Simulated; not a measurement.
# PaO2, BLYP: a self-consistent calculation at fixed positions

Program: an electronic-structure code (development build), plane waves with its own PAW datasets. The cell matches entry 1539308 of the Crystallography Open Database, at 0.980 times its volume per atom.

## Input

Lengths are in Å, energies in eV and positions fractional. Keys for the starting density, mixing and convergence are left out.

```yaml
crystal:
  lattice:
    - [0.0, 2.740522, 2.740522]
    - [2.740522, 0.0, 2.740522]
    - [2.740522, 2.740522, 0.0]
  atoms:
    - { symbol: Pa, position: [0.0, 0.0, 0.0] }
    - { symbol: O, position: [0.25, 0.25, 0.25] }
    - { symbol: O, position: [0.75, 0.75, 0.75] }
kpoints:
  mp_grid: { grid: [6, 6, 6], shift: [0.0, 0.0, 0.0] }
magnetization:
  spin_polarized: false
scf:
  occupations: { method: cold, width: 0.222 }
  lower_state_search: "off"
hamiltonian:
  pseudopotentials: { kind: paw }
  xc: blyp
basis:
  ecutwfc: 420
```

## Result

- Free energy: -14824.7721 eV per cell, -4941.5907 eV per atom (its zero depends on the PAW datasets)
- Energy extrapolated to zero smearing: -14824.7641 eV per cell
- Valence electrons: 25
- k-points at the start of the run: 16
- Spin: not polarised

Electrons near each atom are the smooth valence density's integral over a sphere (radii in Å: Pa 1.40, O 0.95). The spheres may overlap, only waves up to 11 Å⁻¹ are summed, and the values aren't ionic charges.

| Atom | Electrons |
|---|---|
| Pa 1 | 9.78 |
| O 2 | 5.77 |
| O 3 | 5.77 |

Long-wave Fourier components of the smooth valence density, as its integral over the cell times exp(-iG·r), in electrons:

| h k l | d, Å | Re | Im |
|---|---|---|---|
| 1 1 1 | 3.164 | 5.22 | 0.00 |
| 0 1 0 | 3.164 | 5.22 | 0.00 |
| 1 0 0 | 3.164 | 5.22 | 0.00 |
| 0 0 1 | 3.164 | 5.22 | 0.00 |
| 0 1 1 | 2.740 | -4.50 | 0.00 |
| 1 0 1 | 2.740 | -4.50 | 0.00 |
| 1 1 0 | 2.740 | -4.50 | 0.00 |
| 1 1 2 | 1.938 | 7.38 | 0.00 |
| 1 -1 0 | 1.938 | 7.38 | 0.00 |
| 0 1 -1 | 1.938 | 7.38 | 0.00 |
| 1 0 -1 | 1.938 | 7.38 | 0.00 |
| 1 2 1 | 1.938 | 7.38 | 0.00 |
| 2 1 1 | 1.938 | 7.38 | 0.00 |
| 0 2 1 | 1.653 | 0.65 | 0.00 |

This state isn't known to be the ground state.
